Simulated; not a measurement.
# F6ReRb, a composed functional: a self-consistent calculation at fixed positions

Program: an electronic-structure code (development build), plane waves with its own PAW datasets. The cell is a known structure type with other elements put in, then strained and with its atoms displaced. It was generated, and needn't be a real material.

## Input

Lengths are in Å, energies in eV and positions fractional. Keys for the starting density, mixing and convergence are left out.

```yaml
crystal:
  lattice:
    - [3.702127, 2.090975, 2.65842]
    - [-3.891229, 2.329138, 2.733088]
    - [0.111705, -4.405843, 2.683839]
  atoms:
    - { symbol: F, position: [0.191652, 0.921269, 0.288832] }
    - { symbol: F, position: [0.305703, 0.225267, 0.910423] }
    - { symbol: F, position: [0.91455, 0.288733, 0.236463] }
    - { symbol: F, position: [0.834935, 0.078247, 0.733471] }
    - { symbol: F, position: [0.706216, 0.797719, 0.07028] }
    - { symbol: F, position: [0.081979, 0.657946, 0.821319] }
    - { symbol: Re, position: [0.959434, 0.036111, 0.05219] }
    - { symbol: Rb, position: [0.51612, 0.543369, 0.510568] }
kpoints:
  mp_grid: { grid: [4, 4, 4], shift: [0.5, 0.5, 0.5] }
magnetization:
  spin_polarized: false
scf:
  occupations: { method: fermi_dirac }
  lower_state_search: "off"
hamiltonian:
  pseudopotentials: { kind: paw }
  xc: { exchange: r2scan, correlation: pbesol }
basis:
  ecutwfc: 500
```

## Result

- Free energy: -19044.5965 eV per cell, -2380.5746 eV per atom (its zero depends on the PAW datasets)
- Energy extrapolated to zero smearing: -19044.4948 eV per cell
- Valence electrons: 66
- k-points at the start of the run: 32
- Spin: not polarised

Electrons near each atom are the smooth valence density's integral over a sphere (radii in Å: F 0.96, Re 1.40, Rb 1.40). The spheres may overlap, only waves up to 11 Å⁻¹ are summed, and the values aren't ionic charges.

| Atom | Electrons |
|---|---|
| F 1 | 6.81 |
| F 2 | 6.70 |
| F 3 | 7.05 |
| F 4 | 6.85 |
| F 5 | 6.90 |
| F 6 | 6.70 |
| Re 7 | 15.98 |
| Rb 8 | 7.46 |

Long-wave Fourier components of the smooth valence density, as its integral over the cell times exp(-iG·r), in electrons:

| h k l | d, Å | Re | Im |
|---|---|---|---|
| 0 1 0 | 5.231 | 14.1 | -1.70 |
| 0 0 1 | 5.106 | 17.0 | -2.66 |
| 1 0 0 | 4.982 | 17.3 | 2.94 |
| 0 1 -1 | 3.916 | 13.3 | 3.08 |
| 1 -1 0 | 3.791 | 14.0 | 7.07 |
| 1 0 -1 | 3.709 | 11.1 | 4.88 |
| 1 1 0 | 3.449 | 12.6 | -0.60 |
| 0 1 1 | 3.439 | 12.3 | -6.75 |
| 1 0 1 | 3.438 | 13.1 | -1.05 |
| 1 -1 1 | 3.098 | 7.83 | 2.10 |
| 1 1 -1 | 3.060 | 9.40 | 9.64 |
| 1 -1 -1 | 2.992 | 9.23 | 4.52 |
| 1 1 1 | 2.691 | -22.7 | 1.00 |
| 0 2 0 | 2.616 | -0.70 | -5.91 |

This state isn't known to be the ground state.
